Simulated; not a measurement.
# Sr2Ag2Au2, PBE: a self-consistent calculation at fixed positions

Program: an electronic-structure code (development build), plane waves with its own PAW datasets. The cell is a known structure type with other elements put in, then strained and with its atoms displaced. It was generated, and needn't be a real material.

## Input

Lengths are in Å, energies in eV and positions fractional. Keys for the starting density, mixing and convergence are left out.

```yaml
crystal:
  lattice:
    - [4.711031, 0.084449, -0.044669]
    - [-2.282381, 4.070491, 0.045758]
    - [-0.077685, 0.047039, 8.067047]
  atoms:
    - { symbol: Sr, position: [0.028205, 0.036079, 0.011782] }
    - { symbol: Sr, position: [0.025825, 0.995595, 0.501529] }
    - { symbol: Ag, position: [0.348603, 0.655516, 0.25511] }
    - { symbol: Ag, position: [0.678478, 0.33819, 0.741054] }
    - { symbol: Au, position: [0.306089, 0.646253, 0.744866] }
    - { symbol: Au, position: [0.656851, 0.319677, 0.245501] }
kpoints:
  mp_grid: { grid: [4, 5, 3], shift: [0.5, 0.0, 0.5] }
magnetization:
  spin_polarized: false
scf:
  occupations: { method: gaussian, width: 0.0103 }
  lower_state_search: "off"
hamiltonian:
  pseudopotentials: { kind: paw }
  xc: pbe
basis:
  ecutwfc: 420
```

## Result

- Free energy: -48571.2491 eV per cell, -8095.2082 eV per atom (its zero depends on the PAW datasets)
- Energy extrapolated to zero smearing: -48571.2491 eV per cell
- Valence electrons: 96
- k-points at the start of the run: 30
- Spin: not polarised

Electrons near each atom are the smooth valence density's integral over a sphere (radii in Å: Sr 1.40, Ag 1.40, Au 1.40). The spheres may overlap, only waves up to 11 Å⁻¹ are summed, and the values aren't ionic charges.

| Atom | Electrons |
|---|---|
| Sr 1 | 8.01 |
| Sr 2 | 8.02 |
| Ag 3 | 18.15 |
| Ag 4 | 18.13 |
| Au 5 | 17.87 |
| Au 6 | 17.88 |

Long-wave Fourier components of the smooth valence density, as its integral over the cell times exp(-iG·r), in electrons:

| h k l | d, Å | Re | Im |
|---|---|---|---|
| 0 0 1 | 8.066 | -1.68 | -0.57 |
| 1 0 0 | 4.150 | -16.1 | -2.37 |
| 0 1 0 | 4.111 | -19.1 | -3.19 |
| 0 0 2 | 4.033 | -46.5 | -3.52 |
| 1 -1 0 | 4.024 | -16.4 | 0.40 |
| 1 0 -1 | 3.707 | 0.92 | -4.30 |
| 0 1 1 | 3.680 | 1.33 | -4.21 |
| 1 0 1 | 3.674 | 0.10 | 4.89 |
| 0 1 -1 | 3.645 | -0.11 | 0.55 |
| 1 -1 -1 | 3.633 | -1.65 | 4.13 |
| 1 -1 1 | 3.569 | 3.07 | -2.34 |
| 1 0 -2 | 2.908 | 29.7 | -1.33 |
| 0 1 2 | 2.896 | 31.6 | 0.92 |
| 1 -1 -2 | 2.881 | 33.2 | -2.14 |

This state isn't known to be the ground state.
